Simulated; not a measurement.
# CsCrP2S7, r2SCAN: a self-consistent calculation at fixed positions

Program: an electronic-structure code (development build), plane waves with its own PAW datasets. The cell is a slab in vacuum. It was generated, and needn't be a real material.

## Input

Lengths are in Å, energies in eV and positions fractional. Keys for the starting density, mixing and convergence are left out.

```yaml
crystal:
  lattice:
    - [6.806286, 0.0, 0.0]
    - [0.589802, -6.581992, 0.0]
    - [0.0, 0.0, 22.16234]
  atoms:
    - { symbol: Cs, position: [0.088429, 0.048618, 0.59113278] }
    - { symbol: Cr, position: [0.539992, 0.504606, 0.47124275] }
    - { symbol: P, position: [0.661057, 0.635377, 0.60538237] }
    - { symbol: P, position: [0.470712, 0.03563, 0.4303429] }
    - { symbol: S, position: [0.835854, 0.625265, 0.52561547] }
    - { symbol: S, position: [0.241436, 0.313284, 0.43262754] }
    - { symbol: S, position: [0.39351, 0.501449, 0.57710636] }
    - { symbol: S, position: [0.682475, 0.12481, 0.46392876] }
    - { symbol: S, position: [0.71055, 0.557891, 0.38353351] }
    - { symbol: S, position: [0.327399, 0.811543, 0.46068226] }
    - { symbol: S, position: [0.603296, 0.946629, 0.61646649] }
kpoints:
  mp_grid: { grid: [3, 3, 1], shift: [0.0, 0.5, 0.0] }
magnetization:
  spin_polarized: true
scf:
  occupations: { method: fermi_dirac }
hamiltonian:
  pseudopotentials: { kind: paw }
  xc: r2scan
efield:
  axis: 3
  dipole_correction: true
basis:
  ecutwfc: 500
```

## Result

- Free energy: -16929.8165 eV per cell, -1539.0742 eV per atom (its zero depends on the PAW datasets)
- Energy extrapolated to zero smearing: -16929.7736 eV per cell
- Valence electrons: 75
- k-points at the start of the run: 5
- Spin: collinear
- Total spin moment of the cell: about 1.0 μB

Electrons near each atom are the smooth valence density's integral over a sphere (radii in Å: Cs 1.40, Cr 1.40, P 1.39, S 1.32). The spheres may overlap, only waves up to 11 Å⁻¹ are summed, and the values aren't ionic charges. The spin moments are the program's own, from other spheres that don't overlap.

| Atom | Electrons | Spin moment, μB |
|---|---|---|
| Cs 1 | 6.68 | 0.00 |
| Cr 2 | 13.13 | 2.62 |
| P 3 | 4.83 | -0.09 |
| P 4 | 5.51 | 0.02 |
| S 5 | 5.32 | -0.12 |
| S 6 | 5.13 | -0.13 |
| S 7 | 5.27 | -0.09 |
| S 8 | 5.71 | 0.00 |
| S 9 | 5.00 | -0.66 |
| S 10 | 5.49 | -0.01 |
| S 11 | 5.32 | -0.12 |

Long-wave Fourier components of the smooth valence density, as its integral over the cell times exp(-iG·r), in electrons:

| h k l | d, Å | Re | Im |
|---|---|---|---|
| 0 0 1 | 22.162 | -66.0 | 1.65 |
| 0 0 2 | 11.081 | 43.6 | -0.68 |
| 0 0 3 | 7.387 | -17.9 | -3.71 |
| 1 0 0 | 6.779 | -23.4 | 6.47 |
| 0 1 0 | 6.582 | -9.84 | 3.98 |
| 1 0 1 | 6.483 | 21.1 | -1.91 |
| 1 0 -1 | 6.483 | 21.2 | -8.07 |
| 0 1 1 | 6.310 | 6.73 | 2.43 |
| 0 1 -1 | 6.310 | 12.9 | -8.68 |
| 1 0 2 | 5.783 | -15.2 | -4.74 |
| 1 0 -2 | 5.783 | -15.7 | 8.31 |
| 0 1 2 | 5.659 | -4.56 | -6.59 |
| 0 1 -2 | 5.659 | -14.8 | 9.04 |
| 0 0 4 | 5.541 | -1.11 | 10.0 |

This state isn't known to be the ground state.
